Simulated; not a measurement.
# Ge8Ce4Ni4, r2SCAN: a self-consistent calculation at fixed positions

Program: an electronic-structure code (development build), plane waves with its own PAW datasets. The cell is a slab in vacuum. It was generated, and needn't be a real material.

## Input

Lengths are in Å, energies in eV and positions fractional. Keys for the starting density, mixing and convergence are left out.

```yaml
crystal:
  lattice:
    - [9.678833, 0.0, 0.0]
    - [-0.901765, -4.100231, 0.0]
    - [0.0, 0.0, 23.61221196]
  atoms:
    - { symbol: Ge, position: [0.117585, 0.559856, 0.36373385] }
    - { symbol: Ge, position: [0.313327, 0.643307, 0.52249097] }
    - { symbol: Ge, position: [0.086483, 0.525561, 0.46549607] }
    - { symbol: Ge, position: [0.292644, 0.604955, 0.6284706] }
    - { symbol: Ce, position: [0.878044, 0.945149, 0.41304117] }
    - { symbol: Ce, position: [0.077108, 0.023425, 0.56872642] }
    - { symbol: Ce, position: [0.321718, 0.153266, 0.42488822] }
    - { symbol: Ce, position: [0.532397, 0.246563, 0.58321281] }
    - { symbol: Ge, position: [0.660465, 0.319338, 0.45944383] }
    - { symbol: Ge, position: [0.859527, 0.387159, 0.61613768] }
    - { symbol: Ge, position: [0.554347, 0.793424, 0.3812355] }
    - { symbol: Ge, position: [0.760105, 0.877261, 0.5361564] }
    - { symbol: Ni, position: [0.542213, 0.750373, 0.4786888] }
    - { symbol: Ni, position: [0.739234, 0.835119, 0.64001678] }
    - { symbol: Ni, position: [0.660804, 0.340417, 0.35998322] }
    - { symbol: Ni, position: [0.866202, 0.420793, 0.51280134] }
kpoints:
  mp_grid: { grid: [2, 5, 1], shift: [0.5, 0.5, 0.0] }
magnetization:
  spin_polarized: false
scf:
  occupations: { method: fermi_dirac }
  lower_state_search: standard
hamiltonian:
  pseudopotentials: { kind: paw }
  xc: r2scan
efield:
  axis: 3
  dipole_correction: true
  amplitude: 0.274
basis:
  ecutwfc: 500
```

## Result

- Free energy: -84167.4760 eV per cell, -5260.4673 eV per atom (its zero depends on the PAW datasets)
- Energy extrapolated to zero smearing: -84167.0770 eV per cell
- Valence electrons: 232
- k-points at the start of the run: 5
- Spin: not polarised

Electrons near each atom are the smooth valence density's integral over a sphere (radii in Å: Ge 1.40, Ce 1.40, Ni 1.38). The spheres may overlap, only waves up to 11 Å⁻¹ are summed, and the values aren't ionic charges.

| Atom | Electrons |
|---|---|
| Ge 1 | 12.87 |
| Ge 2 | 13.20 |
| Ge 3 | 13.25 |
| Ge 4 | 12.81 |
| Ce 5 | 9.28 |
| Ce 6 | 9.26 |
| Ce 7 | 9.28 |
| Ce 8 | 9.24 |
| Ge 9 | 13.27 |
| Ge 10 | 13.01 |
| Ge 11 | 13.10 |
| Ge 12 | 13.22 |
| Ni 13 | 18.02 |
| Ni 14 | 17.47 |
| Ni 15 | 17.58 |
| Ni 16 | 18.08 |

Long-wave Fourier components of the smooth valence density, as the integral over the cell of the density times exp(-iG·r), in electrons:

| h k l | d, Å | Re | Im |
|---|---|---|---|
| 0 0 1 | 23.612 | -193 | -3.76 |
| 0 0 2 | 11.806 | 102 | 5.23 |
| 1 0 0 | 9.453 | -11.3 | 42.9 |
| 1 0 1 | 8.776 | 5.48 | -24.8 |
| 1 0 -1 | 8.776 | 11.9 | -43.3 |
| 0 0 3 | 7.871 | -11.6 | -4.26 |
| 1 0 2 | 7.379 | 1.84 | -0.66 |
| 1 0 -2 | 7.379 | -6.77 | 28.3 |
| 1 0 3 | 6.049 | -6.06 | 18.0 |
| 1 0 -3 | 6.049 | -0.19 | -10.1 |
| 0 0 4 | 5.903 | -30.7 | 2.77 |
| 1 0 4 | 5.007 | 5.14 | -17.5 |
| 1 0 -4 | 5.007 | 4.04 | 0.98 |
| 2 0 0 | 4.726 | -25.4 | -17.1 |

This state isn't known to be the ground state. Spin polarisation was switched off, and a magnetic state may lie much lower.
